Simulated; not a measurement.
# AgCd, PBE: a self-consistent calculation at fixed positions

Program: an electronic-structure code (development build), plane waves with its own PAW datasets. The cell is strained, with displaced atoms. It was generated, and needn't be a real material.

## Input

Lengths are in Å, energies in eV and positions fractional. Keys for the starting density, mixing and convergence are left out.

```yaml
crystal:
  lattice:
    - [3.315448, -0.084155, -0.00147]
    - [-0.084155, 3.197174, -0.04296]
    - [-0.00147, -0.04296, 3.337853]
  atoms:
    - { symbol: Ag, position: [0.025309, 0.045733, 0.031961] }
    - { symbol: Cd, position: [0.45602, 0.502232, 0.494732] }
kpoints:
  mp_grid: { grid: [5, 6, 5], shift: [0.0, 0.5, 0.0] }
magnetization:
  spin_polarized: false
scf:
  occupations: { method: fermi_dirac }
  lower_state_search: "off"
hamiltonian:
  pseudopotentials: { kind: paw }
  xc: pbe
basis:
  ecutwfc: 420
```

## Result

- Free energy: -15844.7857 eV per cell, -7922.3929 eV per atom (its zero depends on the PAW datasets)
- Energy extrapolated to zero smearing: -15844.7797 eV per cell
- Valence electrons: 39
- k-points at the start of the run: 75
- Spin: not polarised

Electrons near each atom are the smooth valence density's integral over a sphere (radii in Å: Ag 1.40, Cd 1.40). The spheres may overlap, only waves up to 11 Å⁻¹ are summed, and the values aren't ionic charges.

| Atom | Electrons |
|---|---|
| Ag 1 | 18.21 |
| Cd 2 | 18.91 |

Long-wave Fourier components of the smooth valence density, as its integral over the cell times exp(-iG·r), in electrons:

| h k l | d, Å | Re | Im |
|---|---|---|---|
| 0 0 1 | 3.337 | -1.08 | -3.19 |
| 1 0 0 | 3.312 | -0.44 | -6.07 |
| 0 1 0 | 3.193 | -1.36 | -3.56 |
| 1 -1 0 | 2.361 | 20.7 | 4.47 |
| 1 0 -1 | 2.353 | 20.8 | 3.07 |
| 1 0 1 | 2.349 | 19.9 | -0.22 |
| 0 1 -1 | 2.338 | 21.0 | -1.39 |
| 0 1 1 | 2.277 | 19.3 | -4.39 |
| 1 1 0 | 2.242 | 18.8 | -1.43 |
| 1 -1 1 | 1.944 | -0.44 | -3.42 |
| 1 -1 -1 | 1.911 | -1.02 | 0.32 |
| 1 1 -1 | 1.878 | -0.89 | -3.80 |
| 1 1 1 | 1.844 | -2.03 | -6.89 |
| 0 0 2 | 1.669 | 12.9 | -1.98 |

This state isn't known to be the ground state.
